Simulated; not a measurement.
# Rb4Y4Ga4, r2SCAN: a self-consistent calculation at fixed positions

Program: an electronic-structure code (development build), plane waves with its own PAW datasets. The cell is a known structure type with other elements put in, at an estimated volume, with no exact symmetry. It was generated, and needn't be a real material.

## Input

Lengths are in Å, energies in eV and positions fractional. Keys for the starting density, mixing and convergence are left out.

```yaml
crystal:
  lattice:
    - [7.71803639, 0.04092083, 0.04402788]
    - [0.0278459, 5.27973184, -0.02306873]
    - [0.04825001, -0.03715111, 8.48596887]
  atoms:
    - { symbol: Rb, position: [0.572665, 0.253305, 0.162357] }
    - { symbol: Rb, position: [0.940644, 0.754338, 0.647015] }
    - { symbol: Rb, position: [0.070114, 0.246218, 0.323292] }
    - { symbol: Rb, position: [0.443556, 0.788877, 0.854413] }
    - { symbol: "Y", position: [0.201472, 0.243183, 0.946552] }
    - { symbol: "Y", position: [0.313141, 0.781621, 0.460637] }
    - { symbol: "Y", position: [0.677509, 0.268247, 0.541541] }
    - { symbol: "Y", position: [0.782022, 0.754626, 0.038955] }
    - { symbol: Ga, position: [0.584922, 0.227036, 0.833241] }
    - { symbol: Ga, position: [0.886125, 0.787705, 0.302919] }
    - { symbol: Ga, position: [0.129421, 0.199702, 0.650329] }
    - { symbol: Ga, position: [0.37715, 0.718075, 0.173646] }
kpoints:
  mp_grid: { grid: [3, 4, 2], shift: [0.0, 0.0, 0.5] }
magnetization:
  spin_polarized: false
scf:
  occupations: { method: fermi_dirac }
  lower_state_search: "off"
hamiltonian:
  pseudopotentials: { kind: paw }
  xc: r2scan
basis:
  ecutwfc: 500
```

## Result

- Free energy: -43699.4194 eV per cell, -3641.6183 eV per atom (its zero depends on the PAW datasets)
- Energy extrapolated to zero smearing: -43699.2341 eV per cell
- Valence electrons: 132
- k-points at the start of the run: 12
- Spin: not polarised

Electrons near each atom are the smooth valence density's integral over a sphere (radii in Å: Rb 1.40, Y 1.40, Ga 1.40). The spheres may overlap, only waves up to 11 Å⁻¹ are summed, and the values aren't ionic charges.

| Atom | Electrons |
|---|---|
| Rb 1 | 7.65 |
| Rb 2 | 7.62 |
| Rb 3 | 7.63 |
| Rb 4 | 7.73 |
| Y 5 | 8.90 |
| Y 6 | 8.93 |
| Y 7 | 8.86 |
| Y 8 | 8.99 |
| Ga 9 | 12.21 |
| Ga 10 | 12.16 |
| Ga 11 | 12.13 |
| Ga 12 | 12.15 |

Long-wave Fourier components of the smooth valence density, as its integral over the cell times exp(-iG·r), in electrons:

| h k l | d, Å | Re | Im |
|---|---|---|---|
| 0 0 1 | 8.485 | 1.08 | -2.22 |
| 1 0 0 | 7.717 | -4.79 | -2.94 |
| 1 0 1 | 5.742 | -17.1 | -0.87 |
| 1 0 -1 | 5.677 | -21.9 | 5.48 |
| 0 1 0 | 5.279 | 8.78 | -0.17 |
| 0 1 -1 | 4.500 | -28.0 | -2.53 |
| 0 1 1 | 4.465 | 22.9 | 6.27 |
| 1 1 0 | 4.379 | 0.78 | 1.14 |
| 1 -1 0 | 4.336 | 6.12 | -3.45 |
| 0 0 2 | 4.243 | -8.58 | -2.74 |
| 1 1 -1 | 3.893 | -11.6 | 8.75 |
| 1 1 1 | 3.890 | -7.40 | -1.33 |
| 1 -1 1 | 3.883 | 11.3 | 1.73 |
| 2 0 0 | 3.859 | 0.64 | -1.78 |

This state isn't known to be the ground state.
